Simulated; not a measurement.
# P4Sc4, r2SCAN: a self-consistent calculation at fixed positions

Program: an electronic-structure code (development build), plane waves with its own PAW datasets. The cell is strained, with displaced atoms. It was generated, and needn't be a real material.

## Input

Lengths are in Å, energies in eV and positions fractional. Keys for the starting density, mixing and convergence are left out.

```yaml
crystal:
  lattice:
    - [-5.315862, -0.023877, -0.021362]
    - [0.021362, 0.112864, 5.259666]
    - [-2.623373, 5.373373, 2.732017]
  atoms:
    - { symbol: P, position: [0.229193, 0.203446, 0.538465] }
    - { symbol: P, position: [0.784523, 0.751272, 0.4846] }
    - { symbol: P, position: [0.970357, 0.489158, 0.992181] }
    - { symbol: P, position: [0.562337, 0.990631, 0.962422] }
    - { symbol: Sc, position: [0.973424, 0.002717, 0.022181] }
    - { symbol: Sc, position: [0.486427, 0.467334, 0.014092] }
    - { symbol: Sc, position: [0.272037, 0.633572, 0.535506] }
    - { symbol: Sc, position: [0.832777, 0.253808, 0.506108] }
kpoints:
  mp_grid: { grid: [4, 4, 4], shift: [0.0, 0.0, 0.0] }
magnetization:
  spin_polarized: false
scf:
  occupations: { method: fermi_dirac }
  lower_state_search: "off"
hamiltonian:
  pseudopotentials: { kind: paw }
  xc: r2scan
basis:
  ecutwfc: 500
```

## Result

- Free energy: -11609.5855 eV per cell, -1451.1982 eV per atom (its zero depends on the PAW datasets)
- Energy extrapolated to zero smearing: -11609.5782 eV per cell
- Valence electrons: 64
- k-points at the start of the run: 36
- Spin: not polarised

Electrons near each atom are the smooth valence density's integral over a sphere (radii in Å: P 1.39, Sc 1.40). The spheres may overlap, only waves up to 11 Å⁻¹ are summed, and the values aren't ionic charges.

| Atom | Electrons |
|---|---|
| P 1 | 4.98 |
| P 2 | 4.73 |
| P 3 | 4.77 |
| P 4 | 4.77 |
| Sc 5 | 9.80 |
| Sc 6 | 9.51 |
| Sc 7 | 9.73 |
| Sc 8 | 9.88 |

Long-wave Fourier components of the smooth valence density, as the integral over the cell of the density times exp(-iG·r), in electrons:

| h k l | d, Å | Re | Im |
|---|---|---|---|
| 0 0 1 | 5.325 | 0.08 | 1.91 |
| 0 1 1 | 4.795 | 4.76 | -0.62 |
| 1 0 0 | 4.773 | 4.47 | 1.65 |
| 1 0 1 | 4.740 | -1.57 | 2.37 |
| 0 1 0 | 4.636 | -4.60 | -3.93 |
| 1 -1 0 | 3.752 | 3.55 | 9.75 |
| 1 1 1 | 3.723 | 1.66 | 2.56 |
| 1 -1 -1 | 3.121 | 16.1 | -3.34 |
| 1 1 2 | 3.086 | 16.6 | -3.77 |
| 1 1 0 | 3.017 | 15.8 | 2.82 |
| 1 -1 1 | 3.016 | 13.4 | -8.94 |
| 0 1 2 | 3.002 | -3.68 | -1.72 |
| 1 0 -1 | 2.964 | -4.57 | 2.85 |
| 1 0 2 | 2.940 | -0.53 | 0.27 |

This state isn't known to be the ground state.
